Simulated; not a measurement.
# Ge4Mo2, r2SCAN0: a self-consistent calculation at fixed positions

Program: an electronic-structure code (development build), plane waves with its own PAW datasets. The cell is a known structure type with other elements put in, at an estimated volume. It was generated, and needn't be a real material.

## Input

Lengths are in Å, energies in eV and positions fractional. Keys for the starting density, mixing and convergence are left out.

```yaml
crystal:
  lattice:
    - [5.33686668, 0.0, 0.0]
    - [0.0, 6.0057799, 0.0]
    - [0.0, 0.0, 2.88508492]
  atoms:
    - { symbol: Ge, position: [0.18, 0.36, 0.0] }
    - { symbol: Ge, position: [0.82, 0.64, 0.0] }
    - { symbol: Ge, position: [0.68, 0.14, 0.5] }
    - { symbol: Ge, position: [0.32, 0.86, 0.5] }
    - { symbol: Mo, position: [0.0, 0.0, 0.0], spin: 2.0 }
    - { symbol: Mo, position: [0.5, 0.5, 0.5], spin: -2.0 }
kpoints:
  mp_grid: { grid: [4, 3, 6], shift: [0, 0, 0] }
magnetization:
  spin_polarized: true
scf:
  occupations: { method: fermi_dirac }
hamiltonian:
  pseudopotentials: { kind: paw }
  xc: r2scan0
basis:
  ecutwfc: 500
```

## Result

- Free energy: -27134.1346 eV per cell, -4522.3558 eV per atom (its zero depends on the PAW datasets)
- Energy extrapolated to zero smearing: -27134.1246 eV per cell
- Valence electrons: 84
- k-points at the start of the run: 28
- Spin: collinear
- Total spin moment of the cell: about -2.8 μB

Electrons near each atom are the smooth valence density's integral over a sphere (radii in Å: Ge 1.40, Mo 1.40). The spheres may overlap, only waves up to 11 Å⁻¹ are summed, and the values aren't ionic charges. The spin moments are the program's own, from other spheres that don't overlap.

| Atom | Electrons | Spin moment, μB |
|---|---|---|
| Ge 1 | 13.47 | -0.01 |
| Ge 2 | 13.47 | -0.01 |
| Ge 3 | 13.47 | -0.01 |
| Ge 4 | 13.47 | -0.01 |
| Mo 5 | 13.33 | -0.91 |
| Mo 6 | 13.33 | -0.91 |

Long-wave Fourier components of the smooth valence density, as its integral over the cell times exp(-iG·r), in electrons:

| h k l | d, Å | Re | Im |
|---|---|---|---|
| 1 1 0 | 3.989 | 7.73 | 0.00 |
| 1 -1 0 | 3.989 | 7.73 | 0.00 |
| 0 2 0 | 3.003 | 8.30 | 0.00 |
| 2 0 0 | 2.668 | -9.52 | 0.00 |
| 1 2 0 | 2.617 | 31.7 | 0.00 |
| 1 -2 0 | 2.617 | -31.7 | 0.00 |
| 0 1 1 | 2.601 | -9.47 | 0.00 |
| 0 1 -1 | 2.601 | -9.47 | 0.00 |
| 1 0 1 | 2.538 | 27.5 | 0.00 |
| 1 0 -1 | 2.538 | 27.5 | 0.00 |
| 2 1 0 | 2.439 | -20.1 | 0.00 |
| 2 -1 0 | 2.439 | 20.1 | 0.00 |
| 1 1 1 | 2.338 | -22.9 | 0.00 |
| 1 1 -1 | 2.338 | -22.9 | 0.00 |

This state isn't known to be the ground state.
